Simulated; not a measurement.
# B4As4Ca2, PBE with spin-orbit coupling: a self-consistent calculation at fixed positions

Program: an electronic-structure code (development build), plane waves with its own PAW datasets. The cell is a known structure type with other elements put in, then strained and with its atoms displaced. It was generated, and needn't be a real material.

## Input

Lengths are in Å, energies in eV and positions fractional. Keys for the starting density, mixing and convergence are left out.

```yaml
crystal:
  lattice:
    - [3.747034, -0.150328, -0.047385]
    - [-2.003705, 3.243217, -0.049281]
    - [-0.202484, -0.360068, 15.230794]
  atoms:
    - { symbol: B, position: [0.268062, 0.624896, 0.173335] }
    - { symbol: B, position: [0.67162, 0.367592, 0.684387] }
    - { symbol: B, position: [0.272293, 0.582551, 0.318328] }
    - { symbol: B, position: [0.795028, 0.462275, 0.828072] }
    - { symbol: As, position: [0.343707, 0.617771, 0.611354] }
    - { symbol: As, position: [0.612921, 0.292557, 0.088746] }
    - { symbol: As, position: [0.329319, 0.734925, 0.901318] }
    - { symbol: As, position: [0.640794, 0.331819, 0.399986] }
    - { symbol: Ca, position: [0.980027, 0.004893, 0.990265] }
    - { symbol: Ca, position: [0.921324, 0.940305, 0.504011] }
kpoints:
  mp_grid: { grid: [6, 6, 2], shift: [0.0, 0.0, 0.0] }
magnetization:
  noncollinear: true
  spin_orbit: true
scf:
  occupations: { method: fermi_dirac, width: 0.1439 }
hamiltonian:
  pseudopotentials: { kind: paw_fr }
  xc: pbe
basis:
  ecutwfc: 420
```

## Result

- Free energy: -23674.1644 eV per cell, -2367.4164 eV per atom (its zero depends on the PAW datasets)
- Energy extrapolated to zero smearing: -23674.1228 eV per cell
- Valence electrons: 92
- k-points at the start of the run: 40
- Spin: spinor wavefunctions, with every site's spin moment under 0.01 μB

Electrons near each atom are the smooth valence density's integral over a sphere (radii in Å: B 1.15, As 1.40, Ca 1.40). The spheres may overlap, only waves up to 11 Å⁻¹ are summed, and the values aren't ionic charges.

| Atom | Electrons |
|---|---|
| B 1 | 2.15 |
| B 2 | 2.25 |
| B 3 | 2.17 |
| B 4 | 2.42 |
| As 5 | 14.22 |
| As 6 | 14.19 |
| As 7 | 14.47 |
| As 8 | 14.17 |
| Ca 9 | 9.12 |
| Ca 10 | 8.93 |

Long-wave Fourier components of the smooth valence density, as its integral over the cell times exp(-iG·r), in electrons:

| h k l | d, Å | Re | Im |
|---|---|---|---|
| 0 0 1 | 15.214 | 1.64 | 2.43 |
| 0 0 2 | 7.607 | 28.5 | 0.91 |
| 0 0 3 | 5.071 | 5.18 | 0.37 |
| 0 0 4 | 3.804 | -24.4 | 1.87 |
| 1 -1 0 | 3.338 | -9.60 | -1.57 |
| 1 -1 -1 | 3.261 | 9.60 | -2.43 |
| 1 -1 1 | 3.260 | -23.7 | -4.00 |
| 0 1 0 | 3.158 | -9.59 | 0.57 |
| 0 1 -1 | 3.122 | 25.5 | 0.65 |
| 1 0 0 | 3.106 | -14.8 | 0.41 |
| 1 0 -1 | 3.072 | -14.2 | -5.48 |
| 0 1 1 | 3.062 | -11.3 | -0.72 |
| 1 -1 -2 | 3.057 | 1.38 | 3.90 |
| 1 -1 2 | 3.056 | 11.9 | -7.33 |

This state isn't known to be the ground state.
